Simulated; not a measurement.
# W2Cd2O8, a composed functional: a self-consistent calculation at fixed positions

Program: an electronic-structure code (development build), plane waves with its own PAW datasets. The cell is disordered. It was generated, and needn't be a real material.

## Input

Lengths are in Å, energies in eV and positions fractional. Keys for the starting density, mixing and convergence are left out.

```yaml
crystal:
  lattice:
    - [4.430894, -0.519665, -0.392174]
    - [0.503245, 6.294375, 1.170031]
    - [-0.257837, 0.157771, 5.789321]
  atoms:
    - { symbol: W, position: [0.929873, 0.305091, 0.415093] }
    - { symbol: W, position: [0.195532, 0.094782, 0.035656] }
    - { symbol: Cd, position: [0.600037, 0.730245, 0.304717] }
    - { symbol: Cd, position: [0.159231, 0.774231, 0.623397] }
    - { symbol: O, position: [0.789599, 0.993213, 0.720743] }
    - { symbol: O, position: [0.945392, 0.435375, 0.795192] }
    - { symbol: O, position: [0.152759, 0.560022, 0.030051] }
    - { symbol: O, position: [0.651699, 0.517709, 0.996944] }
    - { symbol: O, position: [0.87785, 0.771404, 0.973134] }
    - { symbol: O, position: [0.445269, 0.166469, 0.579561] }
    - { symbol: O, position: [0.409585, 0.386526, 0.245006] }
    - { symbol: O, position: [0.672569, 0.210602, 0.858418] }
kpoints:
  mp_grid: { grid: [4, 3, 3], shift: [0.0, 0.5, 0.5] }
magnetization:
  spin_polarized: false
scf:
  occupations: { method: fermi_dirac, width: 0.0201 }
  lower_state_search: "off"
hamiltonian:
  pseudopotentials: { kind: paw }
  xc: { exchange: r2scan, correlation: pbe }
basis:
  ecutwfc: 500
```

## Result

- Free energy: -41836.6250 eV per cell, -3486.3854 eV per atom (its zero depends on the PAW datasets)
- Energy extrapolated to zero smearing: -41836.6180 eV per cell
- Valence electrons: 116
- k-points at the start of the run: 19
- Spin: not polarised

Electrons near each atom are the smooth valence density's integral over a sphere (radii in Å: W 1.40, Cd 1.40, O 0.95). The spheres may overlap, only waves up to 11 Å⁻¹ are summed, and the values aren't ionic charges.

| Atom | Electrons |
|---|---|
| W 1 | 11.66 |
| W 2 | 11.65 |
| Cd 3 | 18.64 |
| Cd 4 | 18.52 |
| O 5 | 5.44 |
| O 6 | 5.41 |
| O 7 | 5.39 |
| O 8 | 5.36 |
| O 9 | 5.42 |
| O 10 | 5.42 |
| O 11 | 5.48 |
| O 12 | 5.37 |

Long-wave Fourier components of the smooth valence density, as its integral over the cell times exp(-iG·r), in electrons:

| h k l | d, Å | Re | Im |
|---|---|---|---|
| 0 1 0 | 6.283 | -3.35 | 10.3 |
| 0 0 1 | 5.628 | -1.61 | -0.47 |
| 0 1 1 | 4.684 | -1.32 | 4.22 |
| 1 0 0 | 4.436 | 6.06 | 1.10 |
| 0 1 -1 | 3.829 | -5.65 | -16.8 |
| 1 0 -1 | 3.721 | -3.44 | -16.2 |
| 1 -1 0 | 3.668 | -1.32 | -3.55 |
| 1 1 0 | 3.582 | 2.17 | -7.26 |
| 1 -1 -1 | 3.442 | -2.14 | 18.2 |
| 1 0 1 | 3.287 | 5.46 | 19.5 |
| 0 2 0 | 3.142 | -24.1 | -2.21 |
| 1 1 1 | 3.038 | -27.2 | 13.1 |
| 0 2 1 | 3.012 | 22.0 | -5.10 |
| 1 1 -1 | 3.006 | 14.5 | -11.0 |

This state isn't known to be the ground state.
